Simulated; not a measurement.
# GeAg2S4Ba, PBE: a self-consistent calculation at fixed positions

Program: an electronic-structure code (development build), plane waves with its own PAW datasets. The cell is strained, with displaced atoms. It was generated, and needn't be a real material. It carries a charge of -1 e.

## Input

Lengths are in Å, energies in eV and positions fractional. Keys for the starting density, mixing and convergence are left out.

```yaml
crystal:
  lattice:
    - [-3.331527, 3.340939, 3.951288]
    - [3.35929, -3.34675, 3.979884]
    - [3.336766, 3.35199, -3.956238]
  atoms:
    - { symbol: Ge, position: [0.500477, 0.487502, 0.986475], spin: 0.125 }
    - { symbol: Ag, position: [0.758694, 0.270077, 0.508675], spin: 0.125 }
    - { symbol: Ag, position: [0.24041, 0.729871, 0.484106], spin: 0.125 }
    - { symbol: S, position: [0.537366, 0.52723, 0.368747], spin: 0.125 }
    - { symbol: S, position: [0.466102, 0.846005, 0.004143], spin: 0.125 }
    - { symbol: S, position: [0.170265, 0.150481, 0.630038], spin: 0.125 }
    - { symbol: S, position: [0.855985, 0.473379, 0.0155], spin: 0.125 }
    - { symbol: Ba, position: [0.002693, 0.000562, 0.995657], spin: 0.125 }
kpoints:
  mp_grid: { grid: [4, 4, 4], shift: [0.5, 0.0, 0.0] }
magnetization:
  spin_polarized: true
scf:
  occupations: { method: fermi_dirac, width: 0.0417 }
hamiltonian:
  pseudopotentials: { kind: paw }
  xc: pbe
basis:
  ecutwfc: 420
total_charge: -1.0
```

## Result

- Free energy: -29028.6680 eV per cell, -3628.5835 eV per atom (its zero depends on the PAW datasets)
- Energy extrapolated to zero smearing: -29028.6559 eV per cell
- Valence electrons: 87
- k-points at the start of the run: 32
- Spin: collinear, with every site's spin moment under 0.01 μB

Electrons near each atom are the smooth valence density's integral over a sphere (radii in Å: Ge 1.40, Ag 1.40, S 1.32, Ba 1.40). The spheres may overlap, only waves up to 11 Å⁻¹ are summed, and the values aren't ionic charges.

| Atom | Electrons |
|---|---|
| Ge 1 | 13.76 |
| Ag 2 | 18.12 |
| Ag 3 | 18.18 |
| S 4 | 5.55 |
| S 5 | 5.46 |
| S 6 | 5.57 |
| S 7 | 5.59 |
| Ba 8 | 7.41 |

Long-wave Fourier components of the smooth valence density, as the integral over the cell of the density times exp(-iG·r), in electrons:

| h k l | d, Å | Re | Im |
|---|---|---|---|
| 0 1 0 | 5.134 | -13.2 | -0.88 |
| 0 1 -1 | 5.119 | -7.75 | -0.77 |
| 1 0 0 | 5.111 | -7.44 | -0.39 |
| 1 0 -1 | 5.099 | -8.91 | 0.65 |
| 0 0 1 | 4.737 | -11.2 | -0.12 |
| 1 -1 0 | 4.730 | -11.8 | -1.87 |
| 1 1 -1 | 3.966 | -18.9 | 0.29 |
| 1 -1 -1 | 3.348 | 32.2 | -2.19 |
| 1 -1 1 | 3.346 | 32.6 | 1.48 |
| 0 2 -1 | 3.048 | 37.3 | 8.60 |
| 1 1 0 | 3.047 | 37.2 | -7.73 |
| 1 1 -2 | 3.035 | 38.0 | -10.8 |
| 2 0 -1 | 3.030 | 38.6 | 7.44 |
| 0 1 1 | 2.808 | 0.12 | 4.22 |

This state isn't known to be the ground state.
